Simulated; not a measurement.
# Zn2P2Ca, a composed functional: a self-consistent calculation at fixed positions

Program: an electronic-structure code (development build), plane waves with its own PAW datasets. The cell is a known structure type with other elements put in, at an estimated volume, with no exact symmetry. It was generated, and needn't be a real material.

## Input

Lengths are in Å, energies in eV and positions fractional. Keys for the starting density, mixing and convergence are left out.

```yaml
crystal:
  lattice:
    - [2.04444578, 3.3891136, -0.00411624]
    - [-2.0276468, 3.37941432, -0.08986516]
    - [0.1451661, -0.09185846, 6.9613528]
  atoms:
    - { symbol: Zn, position: [0.344106, 0.309983, 0.627824] }
    - { symbol: Zn, position: [0.655398, 0.600815, 0.397971] }
    - { symbol: P, position: [0.336488, 0.335994, 0.297423] }
    - { symbol: P, position: [0.612487, 0.727534, 0.739533] }
    - { symbol: Ca, position: [0.860106, 0.168277, 0.018621] }
kpoints:
  mp_grid: { grid: [3, 3, 2], shift: [0, 0, 0] }
magnetization:
  spin_polarized: false
scf:
  occupations: { method: fermi_dirac }
hamiltonian:
  pseudopotentials: { kind: paw }
  xc: { preset: r2scan0, exx: 0.128 }
basis:
  ecutwfc: 500
```

## Result

The hybrid ran on the mesh above. Its free energy and density were then corrected to a 5×5×3 mesh, by adding the change that an r2SCAN run showed between the two meshes.

- Free energy: -9992.5267 eV per cell, -1998.5053 eV per atom (its zero depends on the PAW datasets)
- Valence electrons: 44
- k-points at the start of the run: 10
- Spin: not polarised

Electrons near each atom are the smooth valence density's integral over a sphere (radii in Å: Zn 1.40, P 1.39, Ca 1.40). The spheres may overlap, only waves up to 11 Å⁻¹ are summed, and the values aren't ionic charges.

| Atom | Electrons |
|---|---|
| Zn 1 | 11.60 |
| Zn 2 | 11.66 |
| P 3 | 4.93 |
| P 4 | 4.77 |
| Ca 5 | 8.44 |

Long-wave Fourier components of the smooth valence density, as its integral over the cell times exp(-iG·r), in electrons:

| h k l | d, Å | Re | Im |
|---|---|---|---|
| 0 0 1 | 6.955 | -9.48 | 0.53 |
| 1 0 0 | 3.496 | -9.36 | 4.31 |
| 0 1 0 | 3.479 | -9.19 | -8.20 |
| 0 0 2 | 3.477 | 3.77 | -0.75 |
| 1 1 0 | 3.383 | -1.72 | -2.53 |
| 0 1 -1 | 3.175 | 6.52 | -5.49 |
| 1 0 1 | 3.152 | 18.3 | 2.65 |
| 1 0 -1 | 3.096 | 4.18 | 5.55 |
| 1 1 -1 | 3.075 | 16.5 | 4.65 |
| 0 1 1 | 3.051 | 15.3 | -0.90 |
| 1 1 1 | 3.010 | 2.32 | -3.53 |
| 0 1 -2 | 2.523 | 13.0 | 1.19 |
| 1 0 2 | 2.493 | -7.67 | 4.88 |
| 1 1 -2 | 2.459 | -7.10 | -5.82 |

This state isn't known to be the ground state.
